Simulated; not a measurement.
# Sc4Pb2S4, RPBE: a self-consistent calculation at fixed positions

Program: an electronic-structure code (development build), plane waves with its own PAW datasets. The cell is a known structure type with other elements put in, then strained and with its atoms displaced. It was generated, and needn't be a real material.

## Input

Lengths are in Å, energies in eV and positions fractional. Keys for the starting density, mixing and convergence are left out.

```yaml
crystal:
  lattice:
    - [7.420469, -0.101292, 0.177067]
    - [-0.101292, 7.352472, -0.041084]
    - [0.083551, -0.019386, 3.547984]
  atoms:
    - { symbol: Sc, position: [0.172885, 0.676584, 0.408556] }
    - { symbol: Sc, position: [0.310931, 0.185029, 0.496294] }
    - { symbol: Sc, position: [0.762343, 0.337011, 0.607247] }
    - { symbol: Sc, position: [0.669346, 0.792072, 0.410766] }
    - { symbol: Pb, position: [0.014331, 0.999474, 0.063636] }
    - { symbol: Pb, position: [0.469145, 0.488745, 0.092309] }
    - { symbol: S, position: [0.333315, 0.88275, 0.92449] }
    - { symbol: S, position: [0.07524, 0.330223, 0.051119] }
    - { symbol: S, position: [0.618006, 0.072737, 0.106646] }
    - { symbol: S, position: [0.868819, 0.644297, 0.047235] }
kpoints:
  mp_grid: { grid: [3, 3, 5], shift: [0.5, 0.5, 0.5] }
magnetization:
  spin_polarized: false
scf:
  occupations: { method: fermi_dirac, width: 0.0111 }
  lower_state_search: "off"
hamiltonian:
  pseudopotentials: { kind: paw }
  xc: rpbe
basis:
  ecutwfc: 420
```

## Result

- Free energy: -36032.1334 eV per cell, -3603.2133 eV per atom (its zero depends on the PAW datasets)
- Energy extrapolated to zero smearing: -36032.1314 eV per cell
- Valence electrons: 96
- k-points at the start of the run: 23
- Spin: not polarised

Electrons near each atom are the smooth valence density's integral over a sphere (radii in Å: Sc 1.40, Pb 1.40, S 1.32). The spheres may overlap, only waves up to 11 Å⁻¹ are summed, and the values aren't ionic charges.

| Atom | Electrons |
|---|---|
| Sc 1 | 9.62 |
| Sc 2 | 9.56 |
| Sc 3 | 9.44 |
| Sc 4 | 9.84 |
| Pb 5 | 12.28 |
| Pb 6 | 12.31 |
| S 7 | 5.49 |
| S 8 | 5.47 |
| S 9 | 5.46 |
| S 10 | 5.57 |

Long-wave Fourier components of the smooth valence density, as its integral over the cell times exp(-iG·r), in electrons:

| h k l | d, Å | Re | Im |
|---|---|---|---|
| 1 0 0 | 7.412 | -1.29 | -2.47 |
| 0 1 0 | 7.350 | -0.21 | 0.77 |
| 1 -1 0 | 5.291 | 9.85 | -4.06 |
| 1 1 0 | 5.150 | 7.69 | -0.71 |
| 2 0 0 | 3.706 | -3.12 | -4.14 |
| 0 2 0 | 3.675 | -1.52 | 0.64 |
| 0 0 1 | 3.545 | 2.73 | -14.5 |
| 2 -1 0 | 3.346 | -7.19 | -3.64 |
| 1 -2 0 | 3.329 | 9.63 | 1.04 |
| 2 1 0 | 3.274 | 9.47 | -3.91 |
| 1 0 1 | 3.258 | 1.58 | 0.14 |
| 1 2 0 | 3.258 | -11.4 | -3.70 |
| 0 1 -1 | 3.206 | -5.44 | 0.04 |
| 0 1 1 | 3.180 | 10.6 | 0.29 |

This state isn't known to be the ground state.
